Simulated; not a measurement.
# Pd2Zr, a composed functional: a self-consistent calculation at fixed positions

Program: an electronic-structure code (development build), plane waves with its own PAW datasets. The cell is a known structure type with other elements put in, at an estimated volume. It was generated, and needn't be a real material.

## Input

Lengths are in Å, energies in eV and positions fractional. Keys for the starting density, mixing and convergence are left out.

```yaml
crystal:
  lattice:
    - [0.0, 3.874963, 0.0]
    - [3.874963, 0.0, 0.0]
    - [1.937482, 1.937482, -4.711756]
  atoms:
    - { symbol: Pd, position: [0.75, 0.25, 0.5] }
    - { symbol: Pd, position: [0.25, 0.75, 0.5] }
    - { symbol: Zr, position: [0.0, 0.0, 0.0] }
kpoints:
  mp_grid: { grid: [3, 3, 3], shift: [0, 0, 0] }
magnetization:
  spin_polarized: false
scf:
  occupations: { method: methfessel_paxton, width: 0.0113 }
hamiltonian:
  pseudopotentials: { kind: paw }
  xc: { exchange: pbe, correlation: pbe, exx: { coeff: 0.423 } }
basis:
  ecutwfc: 420
```

## Result

The hybrid ran on the mesh above. Its free energy and density were then corrected to a 5×5×4 mesh, by adding the change that a PBE run showed between the two meshes.

- Free energy: -18139.3540 eV per cell, -6046.4513 eV per atom (its zero depends on the PAW datasets)
- Valence electrons: 48
- k-points at the start of the run: 6
- Spin: not polarised

Electrons near each atom are the smooth valence density's integral over a sphere (radii in Å: Pd 1.40, Zr 1.40). The spheres may overlap, only waves up to 11 Å⁻¹ are summed, and the values aren't ionic charges.

| Atom | Electrons |
|---|---|
| Pd 1 | 17.27 |
| Pd 2 | 17.27 |
| Zr 3 | 9.48 |

Long-wave Fourier components of the smooth valence density, as its integral over the cell times exp(-iG·r), in electrons:

| h k l | d, Å | Re | Im |
|---|---|---|---|
| 0 0 1 | 4.712 | -21.6 | 0.00 |
| 0 1 0 | 3.584 | 6.78 | 0.00 |
| 1 0 1 | 3.584 | 6.78 | 0.00 |
| 0 1 1 | 3.584 | 6.78 | 0.00 |
| 1 0 0 | 3.584 | 6.78 | 0.00 |
| 1 1 1 | 2.740 | -16.3 | 0.00 |
| 1 -1 0 | 2.740 | -16.3 | 0.00 |
| 0 1 2 | 2.440 | 4.32 | 0.00 |
| 0 1 -1 | 2.440 | 4.32 | 0.00 |
| 1 0 2 | 2.440 | 4.32 | 0.00 |
| 1 0 -1 | 2.440 | 4.32 | 0.00 |
| 1 -1 1 | 2.369 | 22.8 | 0.00 |
| 1 1 0 | 2.369 | 22.8 | 0.00 |
| 1 1 2 | 2.369 | 22.8 | 0.00 |

This state isn't known to be the ground state.
